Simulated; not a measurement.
# Tb2Al4Ge4, r2SCAN +U: a self-consistent calculation at fixed positions

Program: an electronic-structure code (development build), plane waves with its own PAW datasets. The cell matches entry 1537022 of the Crystallography Open Database, at 0.989 times its volume per atom.

## Input

Lengths are in Å, energies in eV and positions fractional. Keys for the starting density, mixing and convergence are left out.

```yaml
crystal:
  lattice:
    - [2.11084353, 3.65609256, 0.0]
    - [-2.11084353, 3.65609256, 6.63536042]
    - [4.22168705, 0.0, 6.63536042]
  atoms:
    - { symbol: Tb, position: [0.0, 0.0, 0.0] }
    - { symbol: Tb, position: [0.5, 0.5, 0.5] }
    - { symbol: Al, position: [0.1781, 0.4886, 0.1552] }
    - { symbol: Al, position: [0.6781, 0.9886, 0.6552] }
    - { symbol: Al, position: [0.3219, 0.0114, 0.3448] }
    - { symbol: Al, position: [0.8219, 0.5114, 0.8448] }
    - { symbol: Ge, position: [0.37075, 0.29595, 0.96255] }
    - { symbol: Ge, position: [0.87075, 0.79595, 0.46255] }
    - { symbol: Ge, position: [0.12925, 0.20405, 0.53745] }
    - { symbol: Ge, position: [0.62925, 0.70405, 0.03745] }
kpoints:
  mp_grid: { grid: [5, 3, 3], shift: [0.5, 0.0, 0.0] }
magnetization:
  spin_polarized: true
scf:
  occupations: { method: fermi_dirac }
hamiltonian:
  pseudopotentials: { kind: paw }
  xc: r2scan
  hubbard:
    projectors: all-electron-ortho-atomic
    sites: [{ species: Tb, l: f, u_eff: 6.47 }]
basis:
  ecutwfc: 500
```

## Result

- Free energy: -39291.5453 eV per cell, -3929.1545 eV per atom (its zero depends on the PAW datasets)
- Energy extrapolated to zero smearing: -39291.5174 eV per cell
- Valence electrons: 106
- k-points at the start of the run: 23 (the crystal's symmetry wasn't imposed)
- Spin: collinear
- Total spin moment of the cell: about 0.0 μB

Electrons near each atom are the smooth valence density's integral over a sphere (radii in Å: Tb 1.40, Al 1.40, Ge 1.40). The spheres may overlap, only waves up to 11 Å⁻¹ are summed, and the values aren't ionic charges. The spin moments are the program's own, from other spheres that don't overlap.

| Atom | Electrons | Spin moment, μB |
|---|---|---|
| Tb 1 | 16.70 | -6.14 |
| Tb 2 | 16.70 | 6.14 |
| Al 3 | 2.19 | 0.00 |
| Al 4 | 2.19 | 0.00 |
| Al 5 | 2.19 | 0.00 |
| Al 6 | 2.19 | 0.00 |
| Ge 7 | 13.36 | 0.00 |
| Ge 8 | 13.36 | 0.00 |
| Ge 9 | 13.36 | 0.00 |
| Ge 10 | 13.36 | 0.00 |

Long-wave Fourier components of the smooth valence density, as its integral over the cell times exp(-iG·r), in electrons:

| h k l | d, Å | Re | Im |
|---|---|---|---|
| 0 1 1 | 6.635 | 25.4 | 0.00 |
| 1 1 0 | 3.656 | 2.77 | 0.00 |
| 1 0 1 | 3.656 | 2.77 | 0.00 |
| 0 1 -1 | 3.656 | 2.74 | 0.00 |
| 0 2 2 | 3.318 | -17.0 | 0.00 |
| 1 0 -1 | 3.202 | -7.46 | 0.00 |
| 1 2 1 | 3.202 | 59.1 | 0.00 |
| 1 -1 0 | 3.202 | 59.1 | 0.00 |
| 0 2 0 | 3.202 | -7.44 | 0.00 |
| 1 1 2 | 3.202 | -7.46 | 0.00 |
| 0 0 2 | 3.202 | 59.1 | 0.00 |
| 1 3 2 | 2.457 | 33.2 | 0.00 |
| 1 -1 -2 | 2.457 | 39.1 | 0.00 |
| 1 -2 -1 | 2.457 | 33.2 | 0.00 |

This state isn't known to be the ground state. An open f shell has many self-consistent states, and a run often ends in a higher one.
